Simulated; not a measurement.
# Si2ThOs2, PBE: a self-consistent calculation at fixed positions

Program: an electronic-structure code (development build), plane waves with its own PAW datasets. The cell is strained, with displaced atoms. It was generated, and needn't be a real material.

## Input

Lengths are in Å, energies in eV and positions fractional. Keys for the starting density, mixing and convergence are left out.

```yaml
crystal:
  lattice:
    - [0.014377, 4.238177, 0.010634]
    - [4.233408, 0.014377, -0.023781]
    - [2.151734, 2.113827, -4.936296]
  atoms:
    - { symbol: Si, position: [0.384392, 0.322814, 0.243647] }
    - { symbol: Si, position: [0.573402, 0.599203, 0.776379] }
    - { symbol: Th, position: [0.948101, 0.975823, 0.04688] }
    - { symbol: Os, position: [0.754559, 0.231716, 0.47033] }
    - { symbol: Os, position: [0.295256, 0.731991, 0.502271] }
kpoints:
  mp_grid: { grid: [5, 5, 4], shift: [0.0, 0.0, 0.5] }
magnetization:
  spin_polarized: false
scf:
  occupations: { method: fermi_dirac }
  lower_state_search: "off"
hamiltonian:
  pseudopotentials: { kind: paw }
  xc: pbe
basis:
  ecutwfc: 420
```

## Result

- Free energy: -37276.5960 eV per cell, -7455.3192 eV per atom (its zero depends on the PAW datasets)
- Energy extrapolated to zero smearing: -37276.5506 eV per cell
- Valence electrons: 52
- k-points at the start of the run: 50
- Spin: not polarised

Electrons near each atom are the smooth valence density's integral over a sphere (radii in Å: Si 1.40, Th 1.40, Os 1.40). The spheres may overlap, only waves up to 11 Å⁻¹ are summed, and the values aren't ionic charges.

| Atom | Electrons |
|---|---|
| Si 1 | 4.23 |
| Si 2 | 3.96 |
| Th 3 | 8.65 |
| Os 4 | 15.07 |
| Os 5 | 15.14 |

Long-wave Fourier components of the smooth valence density, as its integral over the cell times exp(-iG·r), in electrons:

| h k l | d, Å | Re | Im |
|---|---|---|---|
| 0 0 1 | 4.929 | -17.7 | -4.52 |
| 0 1 1 | 3.906 | 0.47 | -1.93 |
| 1 0 0 | 3.901 | -0.41 | 1.97 |
| 1 0 1 | 3.886 | 8.67 | -0.33 |
| 0 1 0 | 3.874 | 3.48 | 0.29 |
| 1 1 1 | 3.005 | -11.9 | 0.68 |
| 1 -1 0 | 2.985 | -11.6 | 5.30 |
| 0 1 2 | 2.610 | 6.08 | -0.18 |
| 1 0 -1 | 2.603 | 3.18 | 1.60 |
| 1 0 2 | 2.591 | -1.51 | -0.79 |
| 0 1 -1 | 2.582 | 4.76 | 1.46 |
| 1 1 2 | 2.571 | 16.9 | 1.56 |
| 1 -1 -1 | 2.566 | 16.9 | -4.18 |
| 1 1 0 | 2.561 | 17.4 | 0.56 |

This state isn't known to be the ground state.
